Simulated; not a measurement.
# Cd4Te10, a composed functional: a self-consistent calculation at fixed positions

Program: an electronic-structure code (development build), plane waves with its own PAW datasets. The cell is a known structure type with other elements put in, then strained and with its atoms displaced. It was generated, and needn't be a real material.

## Input

Lengths are in Å, energies in eV and positions fractional. Keys for the starting density, mixing and convergence are left out.

```yaml
crystal:
  lattice:
    - [5.777202, -0.105048, 0.037205]
    - [-0.105048, 5.56668, -0.056307]
    - [0.072671, -0.109981, 11.368169]
  atoms:
    - { symbol: Cd, position: [0.243461, 0.237367, 0.353528] }
    - { symbol: Cd, position: [0.255393, 0.255841, 0.840164] }
    - { symbol: Cd, position: [0.763329, 0.756055, 0.63843] }
    - { symbol: Cd, position: [0.753523, 0.758639, 0.1414] }
    - { symbol: Te, position: [0.23632, 0.508475, 0.104126] }
    - { symbol: Te, position: [0.002483, 0.229658, 0.613239] }
    - { symbol: Te, position: [0.251617, 0.003458, 0.099737] }
    - { symbol: Te, position: [0.492629, 0.248638, 0.612703] }
    - { symbol: Te, position: [0.7358, 0.492499, 0.904298] }
    - { symbol: Te, position: [0.507215, 0.749287, 0.397693] }
    - { symbol: Te, position: [0.745028, 0.026396, 0.894826] }
    - { symbol: Te, position: [0.996042, 0.7445, 0.412466] }
    - { symbol: Te, position: [0.769038, 0.252355, 0.256682] }
    - { symbol: Te, position: [0.28744, 0.769986, 0.752294] }
kpoints:
  mp_grid: { grid: [3, 3, 2], shift: [0.0, 0.5, 0.5] }
magnetization:
  spin_polarized: false
scf:
  occupations: { method: fermi_dirac }
  lower_state_search: "off"
hamiltonian:
  pseudopotentials: { kind: paw }
  xc: { exchange: pbe, correlation: lyp }
basis:
  ecutwfc: 420
```

## Result

- Free energy: -102756.4643 eV per cell, -7339.7475 eV per atom (its zero depends on the PAW datasets)
- Energy extrapolated to zero smearing: -102756.3045 eV per cell
- Valence electrons: 240
- k-points at the start of the run: 9
- Spin: not polarised

Electrons near each atom are the smooth valence density's integral over a sphere (radii in Å: Cd 1.40, Te 1.40). The spheres may overlap, only waves up to 11 Å⁻¹ are summed, and the values aren't ionic charges.

| Atom | Electrons |
|---|---|
| Cd 1 | 18.66 |
| Cd 2 | 18.74 |
| Cd 3 | 18.71 |
| Cd 4 | 18.65 |
| Te 5 | 14.17 |
| Te 6 | 14.14 |
| Te 7 | 14.17 |
| Te 8 | 14.14 |
| Te 9 | 14.20 |
| Te 10 | 14.10 |
| Te 11 | 14.20 |
| Te 12 | 14.13 |
| Te 13 | 14.06 |
| Te 14 | 14.10 |

Long-wave Fourier components of the smooth valence density, as its integral over the cell times exp(-iG·r), in electrons:

| h k l | d, Å | Re | Im |
|---|---|---|---|
| 0 0 1 | 11.366 | -1.24 | 3.22 |
| 1 0 0 | 5.774 | -0.13 | 0.29 |
| 0 0 2 | 5.683 | -15.8 | -2.08 |
| 0 1 0 | 5.563 | 4.98 | -2.39 |
| 1 0 1 | 5.173 | -5.82 | -5.11 |
| 1 0 -1 | 5.122 | 0.43 | 5.47 |
| 0 1 -1 | 5.035 | -10.5 | -4.23 |
| 0 1 1 | 4.959 | 6.07 | 0.12 |
| 1 -1 0 | 4.082 | 39.3 | 1.27 |
| 1 0 2 | 4.075 | 16.8 | 0.95 |
| 1 0 -2 | 4.026 | -11.2 | 9.81 |
| 0 1 -2 | 4.015 | -21.9 | 11.7 |
| 0 1 2 | 3.937 | 17.2 | 7.18 |
| 1 1 0 | 3.934 | -38.0 | -3.22 |

This state isn't known to be the ground state.
